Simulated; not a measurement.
# Fe2Sb4, PBE: a self-consistent calculation at fixed positions

Program: an electronic-structure code (development build), plane waves with its own PAW datasets. The cell is disordered. It was generated, and needn't be a real material.

## Input

Lengths are in Å, energies in eV and positions fractional. Keys for the starting density, mixing and convergence are left out.

```yaml
crystal:
  lattice:
    - [5.124843, -0.530149, 0.245313]
    - [0.415283, 5.462238, 0.902434]
    - [0.531529, -0.598334, 4.310413]
  atoms:
    - { symbol: Fe, position: [0.212496, 0.52917, 0.150182] }
    - { symbol: Fe, position: [0.682887, 0.68606, 0.232912] }
    - { symbol: Sb, position: [0.920073, 0.120839, 0.237213] }
    - { symbol: Sb, position: [0.656271, 0.389292, 0.751644] }
    - { symbol: Sb, position: [0.026595, 0.765998, 0.681436] }
    - { symbol: Sb, position: [0.396067, 0.102501, 0.398137] }
kpoints:
  mp_grid: { grid: [4, 3, 4], shift: [0.5, 0.0, 0.0] }
magnetization:
  spin_polarized: false
scf:
  occupations: { method: fermi_dirac }
  lower_state_search: "off"
hamiltonian:
  pseudopotentials: { kind: paw }
  xc: pbe
basis:
  ecutwfc: 420
```

## Result

- Free energy: -34893.3347 eV per cell, -5815.5558 eV per atom (its zero depends on the PAW datasets)
- Energy extrapolated to zero smearing: -34893.1944 eV per cell
- Valence electrons: 92
- k-points at the start of the run: 24
- Spin: not polarised

Electrons near each atom are the smooth valence density's integral over a sphere (radii in Å: Fe 1.40, Sb 1.40). The spheres may overlap, only waves up to 11 Å⁻¹ are summed, and the values aren't ionic charges.

| Atom | Electrons |
|---|---|
| Fe 1 | 15.52 |
| Fe 2 | 15.58 |
| Sb 3 | 13.36 |
| Sb 4 | 13.25 |
| Sb 5 | 13.26 |
| Sb 6 | 13.35 |

Long-wave Fourier components of the smooth valence density, as its integral over the cell times exp(-iG·r), in electrons:

| h k l | d, Å | Re | Im |
|---|---|---|---|
| 0 1 0 | 5.547 | -9.07 | 4.19 |
| 1 0 0 | 5.071 | 3.69 | 5.65 |
| 0 0 1 | 4.308 | -3.36 | -20.7 |
| 1 -1 0 | 3.792 | 6.15 | -8.94 |
| 1 1 0 | 3.695 | 2.97 | 7.68 |
| 1 0 1 | 3.625 | -0.09 | 2.33 |
| 0 1 1 | 3.468 | -13.7 | -1.28 |
| 0 1 -1 | 3.340 | -13.9 | 6.21 |
| 1 1 1 | 3.054 | -0.97 | 17.9 |
| 1 0 -1 | 3.023 | 7.26 | -2.01 |
| 1 -1 1 | 3.015 | 29.8 | 6.96 |
| 0 2 0 | 2.773 | -1.28 | -18.2 |
| 1 -1 -1 | 2.703 | -25.7 | 25.6 |
| 1 1 -1 | 2.608 | 10.8 | -12.0 |

This state isn't known to be the ground state.
